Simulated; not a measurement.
# Cs2Hf2Ag2Cl2, PBE: a self-consistent calculation at fixed positions

Program: an electronic-structure code (development build), plane waves with its own PAW datasets. The cell is a known structure type with other elements put in, then strained and with its atoms displaced. It was generated, and needn't be a real material.

## Input

Lengths are in Å, energies in eV and positions fractional. Keys for the starting density, mixing and convergence are left out.

```yaml
crystal:
  lattice:
    - [4.537817, -0.069962, 0.01992]
    - [2.382308, -7.495713, -0.047713]
    - [-0.031495, -0.056256, -7.288591]
  atoms:
    - { symbol: Cs, position: [0.388237, 0.196208, 0.271376] }
    - { symbol: Cs, position: [0.576429, 0.798789, 0.742393] }
    - { symbol: Hf, position: [0.246678, 0.421069, 0.755707] }
    - { symbol: Hf, position: [0.700779, 0.579319, 0.229071] }
    - { symbol: Ag, position: [0.896882, 0.220768, 0.788005] }
    - { symbol: Ag, position: [0.065443, 0.754544, 0.224585] }
    - { symbol: Cl, position: [0.945515, 0.002596, 0.550434] }
    - { symbol: Cl, position: [0.987452, 0.997701, 0.024082] }
kpoints:
  mp_grid: { grid: [4, 3, 3], shift: [0.5, 0.0, 0.5] }
magnetization:
  spin_polarized: false
scf:
  occupations: { method: fermi_dirac }
  lower_state_search: "off"
hamiltonian:
  pseudopotentials: { kind: paw }
  xc: pbe
basis:
  ecutwfc: 420
```

## Result

- Free energy: -60120.2680 eV per cell, -7515.0335 eV per atom (its zero depends on the PAW datasets)
- Energy extrapolated to zero smearing: -60120.1017 eV per cell
- Valence electrons: 122
- k-points at the start of the run: 18
- Spin: not polarised

Electrons near each atom are the smooth valence density's integral over a sphere (radii in Å: Cs 1.40, Hf 1.40, Ag 1.40, Cl 1.28). The spheres may overlap, only waves up to 11 Å⁻¹ are summed, and the values aren't ionic charges.

| Atom | Electrons |
|---|---|
| Cs 1 | 6.71 |
| Cs 2 | 6.73 |
| Hf 3 | 23.72 |
| Hf 4 | 23.80 |
| Ag 5 | 18.26 |
| Ag 6 | 18.27 |
| Cl 7 | 6.29 |
| Cl 8 | 6.37 |

Long-wave Fourier components of the smooth valence density, as its integral over the cell times exp(-iG·r), in electrons:

| h k l | d, Å | Re | Im |
|---|---|---|---|
| 0 1 0 | 7.457 | -21.3 | 0.43 |
| 0 0 1 | 7.288 | 9.84 | 0.98 |
| 0 1 1 | 5.253 | 39.1 | 3.46 |
| 0 1 -1 | 5.172 | -44.4 | -2.60 |
| 1 1 0 | 4.377 | 5.54 | 2.30 |
| 1 0 0 | 4.303 | 22.0 | 3.34 |
| 1 1 -1 | 3.759 | 12.4 | -2.85 |
| 1 1 1 | 3.746 | -5.13 | -3.63 |
| 0 2 0 | 3.729 | -4.33 | -4.65 |
| 1 0 -1 | 3.727 | -13.6 | -2.48 |
| 1 0 1 | 3.684 | 23.5 | 6.50 |
| 0 0 2 | 3.644 | -64.2 | -4.76 |
| 1 2 0 | 3.403 | 18.4 | 1.08 |
| 0 2 1 | 3.341 | -32.8 | -0.38 |

This state isn't known to be the ground state.
